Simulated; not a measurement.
# TlS2C, a composed functional: a self-consistent calculation at fixed positions

Program: an electronic-structure code (development build), plane waves with its own PAW datasets. The cell is a known structure type with other elements put in, at an estimated volume. It was generated, and needn't be a real material.

## Input

Lengths are in Å, energies in eV and positions fractional. Keys for the starting density, mixing and convergence are left out.

```yaml
crystal:
  lattice:
    - [3.419875, 0.0, 0.0]
    - [-1.709938, 2.961701, 0.0]
    - [-1.709938, 0.98723, 7.062719]
  atoms:
    - { symbol: Tl, position: [0.1667, 0.8333, 0.5001] }
    - { symbol: S, position: [0.39, 0.61, 0.17] }
    - { symbol: C, position: [0.0, 0.0, 0.0] }
    - { symbol: S, position: [0.61, 0.39, 0.83] }
kpoints:
  mp_grid: { grid: [6, 6, 3], shift: [0.5, 0.5, 0.0] }
magnetization:
  spin_polarized: false
scf:
  occupations: { method: fermi_dirac }
  lower_state_search: "off"
hamiltonian:
  pseudopotentials: { kind: paw }
  xc: { exchange: r2scan, correlation: pbe }
basis:
  ecutwfc: 500
```

## Result

- Free energy: -13515.0685 eV per cell, -3378.7671 eV per atom (its zero depends on the PAW datasets)
- Energy extrapolated to zero smearing: -13515.0286 eV per cell
- Valence electrons: 29
- k-points at the start of the run: 33
- Spin: not polarised

Electrons near each atom are the smooth valence density's integral over a sphere (radii in Å: Tl 1.40, S 1.32, C 1.06). The spheres may overlap, only waves up to 11 Å⁻¹ are summed, and the values aren't ionic charges.

| Atom | Electrons |
|---|---|
| Tl 1 | 11.21 |
| S 2 | 5.17 |
| C 3 | 3.17 |
| S 4 | 5.17 |

Long-wave Fourier components of the smooth valence density, as its integral over the cell times exp(-iG·r), in electrons:

| h k l | d, Å | Re | Im |
|---|---|---|---|
| 0 0 1 | 7.063 | -2.80 | 0.01 |
| 0 0 2 | 3.531 | 6.94 | 0.00 |
| 0 1 0 | 2.933 | 1.65 | 5.86 |
| 1 0 0 | 2.933 | 1.65 | -5.86 |
| 1 -1 -1 | 2.933 | 1.65 | 5.87 |
| 0 1 1 | 2.852 | -0.33 | -5.69 |
| 1 0 -1 | 2.852 | -0.33 | 5.69 |
| 1 -1 0 | 2.852 | -0.33 | -5.69 |
| 0 1 -1 | 2.585 | -4.64 | -5.05 |
| 1 0 1 | 2.585 | -4.64 | 5.05 |
| 1 -1 -2 | 2.585 | -4.64 | -5.05 |
| 0 1 2 | 2.428 | 7.30 | 4.63 |
| 1 0 -2 | 2.428 | 7.30 | -4.63 |
| 1 -1 1 | 2.428 | 7.29 | 4.63 |

This state isn't known to be the ground state.
